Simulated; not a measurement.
# Re2Si2Al, PBE: a self-consistent calculation at fixed positions

Program: an electronic-structure code (development build), plane waves with its own PAW datasets. The cell is a known structure type with other elements put in, then strained and with its atoms displaced. It was generated, and needn't be a real material.

## Input

Lengths are in Å, energies in eV and positions fractional. Keys for the starting density, mixing and convergence are left out.

```yaml
crystal:
  lattice:
    - [-0.021584, -0.026429, 3.641729]
    - [3.951646, -2.678633, 1.816993]
    - [3.942511, 2.633365, -1.862795]
  atoms:
    - { symbol: Re, position: [0.465696, 0.697943, 0.734812] }
    - { symbol: Re, position: [0.438431, 0.287501, 0.24474] }
    - { symbol: Si, position: [0.787317, 0.720853, 0.304687] }
    - { symbol: Si, position: [0.159142, 0.284257, 0.70568] }
    - { symbol: Al, position: [0.033255, 0.004818, 0.017739] }
kpoints:
  mp_grid: { grid: [6, 4, 4], shift: [0.0, 0.0, 0.5] }
magnetization:
  spin_polarized: false
scf:
  occupations: { method: fermi_dirac, width: 0.0871 }
  lower_state_search: "off"
hamiltonian:
  pseudopotentials: { kind: paw }
  xc: pbe
basis:
  ecutwfc: 420
```

## Result

- Free energy: -23542.4890 eV per cell, -4708.4978 eV per atom (its zero depends on the PAW datasets)
- Energy extrapolated to zero smearing: -23542.4428 eV per cell
- Valence electrons: 41
- k-points at the start of the run: 48
- Spin: not polarised

Electrons near each atom are the smooth valence density's integral over a sphere (radii in Å: Re 1.40, Si 1.40, Al 1.40). The spheres may overlap, only waves up to 11 Å⁻¹ are summed, and the values aren't ionic charges.

| Atom | Electrons |
|---|---|
| Re 1 | 13.49 |
| Re 2 | 13.54 |
| Si 3 | 3.94 |
| Si 4 | 3.92 |
| Al 5 | 2.73 |

Long-wave Fourier components of the smooth valence density, as its integral over the cell times exp(-iG·r), in electrons:

| h k l | d, Å | Re | Im |
|---|---|---|---|
| 0 1 0 | 4.415 | -5.62 | -0.32 |
| 0 0 1 | 4.368 | -0.56 | -0.17 |
| 0 1 1 | 3.947 | -14.8 | -2.61 |
| 1 0 -1 | 3.321 | 0.00 | -0.22 |
| 1 1 0 | 3.292 | 1.29 | 0.55 |
| 1 1 -1 | 3.019 | -15.0 | -4.69 |
| 1 0 0 | 2.978 | -14.2 | -4.89 |
| 0 1 -1 | 2.642 | 12.8 | -0.27 |
| 1 0 -2 | 2.402 | 12.2 | 2.08 |
| 1 -1 -1 | 2.396 | 11.4 | 2.16 |
| 1 2 0 | 2.394 | 10.0 | 4.13 |
| 0 2 1 | 2.366 | 6.53 | 1.05 |
| 1 1 1 | 2.359 | 11.1 | 4.66 |
| 0 1 2 | 2.345 | 3.55 | 0.70 |

This state isn't known to be the ground state.
